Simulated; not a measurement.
# Hg2Cl4, a composed functional: a self-consistent calculation at fixed positions

Program: an electronic-structure code (development build), plane waves with its own PAW datasets. The cell is a known structure type with other elements put in, at an estimated volume, with no exact symmetry. It was generated, and needn't be a real material.

## Input

Lengths are in Å, energies in eV and positions fractional. Keys for the starting density, mixing and convergence are left out.

```yaml
crystal:
  lattice:
    - [2.22494571, 3.2544114, -0.01452913]
    - [2.22068802, -3.25151454, 0.01938213]
    - [-0.0130807, 0.06219801, -11.96067163]
  atoms:
    - { symbol: Hg, position: [0.167263, 0.857432, 0.508514] }
    - { symbol: Hg, position: [0.878532, 0.131559, 0.990476] }
    - { symbol: Cl, position: [0.959799, 0.117852, 0.641523] }
    - { symbol: Cl, position: [0.167668, 0.905492, 0.141756] }
    - { symbol: Cl, position: [0.578886, 0.370223, 0.864635] }
    - { symbol: Cl, position: [0.437639, 0.569252, 0.369958] }
kpoints:
  mp_grid: { grid: [5, 5, 2], shift: [0.5, 0.0, 0.5] }
magnetization:
  spin_polarized: false
scf:
  occupations: { method: fermi_dirac, width: 0.0361 }
  lower_state_search: "off"
hamiltonian:
  pseudopotentials: { kind: paw }
  xc: { exchange: { rpbe: 0.25, b88: 0.75 }, correlation: pbe }
basis:
  ecutwfc: 420
```

## Result

- Free energy: -32033.5265 eV per cell, -5338.9211 eV per atom (its zero depends on the PAW datasets)
- Energy extrapolated to zero smearing: -32033.5265 eV per cell
- Valence electrons: 68
- k-points at the start of the run: 25
- Spin: not polarised

Electrons near each atom are the smooth valence density's integral over a sphere (radii in Å: Hg 1.40, Cl 1.28). The spheres may overlap, only waves up to 11 Å⁻¹ are summed, and the values aren't ionic charges.

| Atom | Electrons |
|---|---|
| Hg 1 | 18.61 |
| Hg 2 | 18.48 |
| Cl 3 | 6.31 |
| Cl 4 | 6.12 |
| Cl 5 | 6.21 |
| Cl 6 | 6.15 |

Long-wave Fourier components of the smooth valence density, as the integral over the cell of the density times exp(-iG·r), in electrons:

| h k l | d, Å | Re | Im |
|---|---|---|---|
| 0 0 1 | 11.960 | -0.18 | 2.29 |
| 0 0 2 | 5.980 | 30.9 | 0.37 |
| 0 0 3 | 3.987 | -0.34 | 4.69 |
| 1 0 0 | 3.673 | 16.0 | -4.85 |
| 0 1 0 | 3.668 | 18.6 | -1.21 |
| 1 0 1 | 3.515 | -4.17 | 23.7 |
| 0 1 -1 | 3.515 | -5.96 | -22.4 |
| 1 0 -1 | 3.507 | 8.34 | 18.6 |
| 0 1 1 | 3.499 | 9.28 | -19.6 |
| 1 -1 0 | 3.253 | 0.38 | -0.59 |
| 1 -1 1 | 3.147 | 1.24 | 16.7 |
| 0 1 -2 | 3.138 | 13.1 | 12.3 |
| 1 0 2 | 3.135 | 10.2 | -13.5 |
| 1 -1 -1 | 3.131 | 2.56 | 15.9 |

This state isn't known to be the ground state.
